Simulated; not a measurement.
# Fe4P2O10, PBE +U: a self-consistent calculation at fixed positions

Program: an electronic-structure code (development build), plane waves with its own PAW datasets. The cell matches entry 1545075 of the Crystallography Open Database, at 1.044 times its volume per atom.

## Input

Lengths are in Å, energies in eV and positions fractional. Keys for the starting density, mixing and convergence are left out.

```yaml
crystal:
  lattice:
    - [-2.71769456, 2.71769456, 6.34343484]
    - [2.71769456, -2.71769456, 6.34343484]
    - [2.71769456, 2.71769456, -6.34343484]
  atoms:
    - { symbol: Fe, position: [0.5, 0.5, 0.0] }
    - { symbol: Fe, position: [0.5, 0.0, 0.0] }
    - { symbol: Fe, position: [0.0, 0.5, 0.5] }
    - { symbol: Fe, position: [0.5, 0.5, 0.5] }
    - { symbol: P, position: [0.875, 0.125, 0.75] }
    - { symbol: P, position: [0.125, 0.875, 0.25] }
    - { symbol: O, position: [0.2947, 0.808, 0.4867] }
    - { symbol: O, position: [0.808, 0.8213, 0.5133] }
    - { symbol: O, position: [0.8213, 0.808, 0.0133] }
    - { symbol: O, position: [0.808, 0.2947, 0.9867] }
    - { symbol: O, position: [0.7053, 0.192, 0.5133] }
    - { symbol: O, position: [0.192, 0.7053, 0.0133] }
    - { symbol: O, position: [0.1787, 0.192, 0.9867] }
    - { symbol: O, position: [0.192, 0.1787, 0.4867] }
    - { symbol: O, position: [0.625, 0.375, 0.25] }
    - { symbol: O, position: [0.375, 0.625, 0.75] }
kpoints:
  mp_grid: { grid: [4, 4, 5], shift: [0.5, 0.5, 0.0] }
magnetization:
  spin_polarized: true
scf:
  occupations: { method: fermi_dirac, width: 0.0106 }
hamiltonian:
  pseudopotentials: { kind: paw }
  xc: pbe
  hubbard:
    projectors: all-electron-ortho-atomic
    sites: [{ species: Fe, l: d, u_eff: 6.43 }]
basis:
  ecutwfc: 420
```

## Result

- Free energy: -25101.1034 eV per cell, -1568.8190 eV per atom (its zero depends on the PAW datasets)
- Energy extrapolated to zero smearing: -25101.1034 eV per cell
- Valence electrons: 134
- k-points at the start of the run: 40 (the crystal's symmetry wasn't imposed)
- Spin: collinear
- Total spin moment of the cell: about 0.0 μB

Electrons near each atom are the smooth valence density's integral over a sphere (radii in Å: Fe 1.40, P 1.39, O 0.95). The spheres may overlap, only waves up to 11 Å⁻¹ are summed, and the values aren't ionic charges. The spin moments are the program's own, from other spheres that don't overlap.

| Atom | Electrons | Spin moment, μB |
|---|---|---|
| Fe 1 | 15.49 | -3.49 |
| Fe 2 | 15.22 | 4.04 |
| Fe 3 | 15.22 | -4.04 |
| Fe 4 | 15.49 | 3.49 |
| P 5 | 9.64 | 0.00 |
| P 6 | 9.64 | 0.00 |
| O 7 | 5.93 | 0.05 |
| O 8 | 5.93 | -0.06 |
| O 9 | 5.93 | 0.06 |
| O 10 | 5.93 | -0.05 |
| O 11 | 5.93 | 0.05 |
| O 12 | 5.93 | -0.05 |
| O 13 | 5.93 | 0.06 |
| O 14 | 5.93 | -0.06 |
| O 15 | 5.69 | 0.00 |
| O 16 | 5.69 | 0.00 |

Long-wave Fourier components of the smooth valence density, as its integral over the cell times exp(-iG·r), in electrons:

| h k l | d, Å | Re | Im |
|---|---|---|---|
| 1 0 0 | 4.996 | -21.3 | 0.00 |
| 0 1 0 | 4.996 | -21.3 | 0.00 |
| 0 1 -1 | 4.996 | 21.0 | 0.00 |
| 1 0 -1 | 4.996 | -21.0 | 0.00 |
| 1 -1 0 | 3.843 | 0.40 | 0.00 |
| 1 2 -2 | 3.338 | -35.8 | 0.00 |
| 1 2 -1 | 3.338 | -35.3 | 0.00 |
| 2 1 -1 | 3.338 | 35.3 | 0.00 |
| 2 1 -2 | 3.338 | -35.8 | 0.00 |
| 1 1 0 | 3.287 | 15.7 | 0.00 |
| 0 2 -1 | 3.287 | -15.2 | 0.00 |
| 1 1 -2 | 3.287 | -14.8 | 0.00 |
| 2 0 -1 | 3.287 | 15.2 | 0.00 |
| 2 2 -2 | 3.172 | 37.5 | 0.00 |

This state isn't known to be the ground state.
